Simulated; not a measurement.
# Pd4Sb4Se4, PBE: a self-consistent calculation at fixed positions

Program: an electronic-structure code (development build), plane waves with its own PAW datasets. The cell matches entry 9004907 of the Crystallography Open Database, at 1.016 times its volume per atom.

## Input

Lengths are in Å, energies in eV and positions fractional. Keys for the starting density, mixing and convergence are left out.

```yaml
crystal:
  lattice:
    - [6.351337, 0.0, 0.0]
    - [0.0, 6.351337, 0.0]
    - [0.0, 0.0, 6.351337]
  atoms:
    - { symbol: Pd, position: [0.2539, 0.7461, 0.2461] }
    - { symbol: Pd, position: [0.2461, 0.2539, 0.7461] }
    - { symbol: Pd, position: [0.7539, 0.7539, 0.7539] }
    - { symbol: Pd, position: [0.7461, 0.2461, 0.2539] }
    - { symbol: Sb, position: [0.12677, 0.12677, 0.12677] }
    - { symbol: Sb, position: [0.37323, 0.87323, 0.62677] }
    - { symbol: Sb, position: [0.62677, 0.37323, 0.87323] }
    - { symbol: Sb, position: [0.87323, 0.62677, 0.37323] }
    - { symbol: Se, position: [0.63232, 0.86768, 0.13232] }
    - { symbol: Se, position: [0.86768, 0.13232, 0.63232] }
    - { symbol: Se, position: [0.13232, 0.63232, 0.86768] }
    - { symbol: Se, position: [0.36768, 0.36768, 0.36768] }
kpoints:
  mp_grid: { grid: [3, 3, 3], shift: [0.5, 0.5, 0.5] }
magnetization:
  spin_polarized: false
scf:
  occupations: { method: fermi_dirac }
  lower_state_search: "off"
hamiltonian:
  pseudopotentials: { kind: paw }
  xc: pbe
basis:
  ecutwfc: 420
```

## Result

- Free energy: -75710.5377 eV per cell, -6309.2115 eV per atom (its zero depends on the PAW datasets)
- Energy extrapolated to zero smearing: -75710.4246 eV per cell
- Valence electrons: 196
- k-points at the start of the run: 4
- Spin: not polarised

Electrons near each atom are the smooth valence density's integral over a sphere (radii in Å: Pd 1.40, Sb 1.40, Se 1.40). The spheres may overlap, only waves up to 11 Å⁻¹ are summed, and the values aren't ionic charges.

| Atom | Electrons |
|---|---|
| Pd 1 | 17.42 |
| Pd 2 | 17.42 |
| Pd 3 | 17.42 |
| Pd 4 | 17.42 |
| Sb 5 | 13.07 |
| Sb 6 | 13.07 |
| Sb 7 | 13.07 |
| Sb 8 | 13.07 |
| Se 9 | 15.01 |
| Se 10 | 15.01 |
| Se 11 | 15.01 |
| Se 12 | 15.01 |

Long-wave Fourier components of the smooth valence density, as its integral over the cell times exp(-iG·r), in electrons:

| h k l | d, Å | Re | Im |
|---|---|---|---|
| 0 1 1 | 4.491 | 0.00 | 4.83 |
| 0 1 -1 | 4.491 | 0.00 | 4.83 |
| 1 0 1 | 4.491 | 0.00 | 4.83 |
| 1 0 -1 | 4.491 | 0.00 | -4.83 |
| 1 1 0 | 4.491 | 0.00 | 4.83 |
| 1 -1 0 | 4.491 | 0.00 | 4.83 |
| 1 1 1 | 3.667 | -0.90 | -18.7 |
| 1 1 -1 | 3.667 | -0.90 | 18.7 |
| 1 -1 1 | 3.667 | -0.90 | 18.7 |
| 1 -1 -1 | 3.667 | -0.90 | -18.7 |
| 0 0 2 | 3.176 | -53.5 | 0.00 |
| 0 2 0 | 3.176 | -53.5 | 0.00 |
| 2 0 0 | 3.176 | -53.5 | 0.00 |
| 0 1 2 | 2.840 | 0.00 | -51.6 |

This state isn't known to be the ground state.
